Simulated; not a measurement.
# CdBaRu2O5, PBE: a self-consistent calculation at fixed positions

Program: an electronic-structure code (development build), plane waves with its own PAW datasets. The cell is a crystal's, with a point defect. It was generated, and needn't be a real material.

## Input

Lengths are in Å, energies in eV and positions fractional. Keys for the starting density, mixing and convergence are left out.

```yaml
crystal:
  lattice:
    - [2.563984, 4.513218, -0.08426]
    - [-2.817897, 4.659816, -0.036008]
    - [0.031975, -3.133462, 5.990855]
  atoms:
    - { symbol: Cd, position: [0.978995, 0.001572, 0.989319] }
    - { symbol: Ba, position: [0.52956, 0.499112, 0.513911] }
    - { symbol: Ru, position: [0.265748, 0.218629, 0.720449] }
    - { symbol: Ru, position: [0.736302, 0.744266, 0.256246] }
    - { symbol: O, position: [0.763954, 0.757741, 0.825957] }
    - { symbol: O, position: [0.306952, 0.746172, 0.805659] }
    - { symbol: O, position: [0.772005, 0.287817, 0.819961] }
    - { symbol: O, position: [0.708285, 0.254904, 0.179502] }
    - { symbol: O, position: [0.253518, 0.713586, 0.163172] }
kpoints:
  mp_grid: { grid: [4, 4, 3], shift: [0.0, 0.5, 0.0] }
magnetization:
  spin_polarized: false
scf:
  occupations: { method: gaussian, width: 0.1249 }
  lower_state_search: "off"
hamiltonian:
  pseudopotentials: { kind: paw }
  xc: pbe
basis:
  ecutwfc: 420
```

## Result

- Free energy: -28778.1358 eV per cell, -3197.5706 eV per atom (its zero depends on the PAW datasets)
- Energy extrapolated to zero smearing: -28778.0556 eV per cell
- Valence electrons: 92
- k-points at the start of the run: 24
- Spin: not polarised

Electrons near each atom are the smooth valence density's integral over a sphere (radii in Å: Cd 1.40, Ba 1.40, Ru 1.40, O 0.95). The spheres may overlap, only waves up to 11 Å⁻¹ are summed, and the values aren't ionic charges.

| Atom | Electrons |
|---|---|
| Cd 1 | 19.90 |
| Ba 2 | 7.67 |
| Ru 3 | 14.38 |
| Ru 4 | 14.40 |
| O 5 | 5.60 |
| O 6 | 5.45 |
| O 7 | 5.53 |
| O 8 | 5.52 |
| O 9 | 5.48 |

Long-wave Fourier components of the smooth valence density, as its integral over the cell times exp(-iG·r), in electrons:

| h k l | d, Å | Re | Im |
|---|---|---|---|
| 0 0 1 | 5.949 | 19.5 | 7.10 |
| 0 1 0 | 4.595 | 9.81 | 5.38 |
| 1 1 -1 | 4.465 | 14.9 | 6.17 |
| 1 0 0 | 4.359 | 5.82 | 8.57 |
| 0 1 -1 | 4.189 | 1.55 | 0.50 |
| 1 0 -1 | 4.086 | 1.76 | 3.99 |
| 1 1 0 | 4.031 | 11.9 | -2.34 |
| 0 1 1 | 3.257 | 31.9 | 6.59 |
| 1 1 -2 | 3.239 | 25.9 | 5.02 |
| 1 0 1 | 3.133 | 32.2 | 5.72 |
| 0 0 2 | 2.974 | -15.4 | 0.99 |
| 0 1 -2 | 2.850 | 16.0 | -5.07 |
| 1 0 -2 | 2.844 | 21.4 | -4.37 |
| 1 1 1 | 2.780 | 20.0 | -0.19 |

This state isn't known to be the ground state.
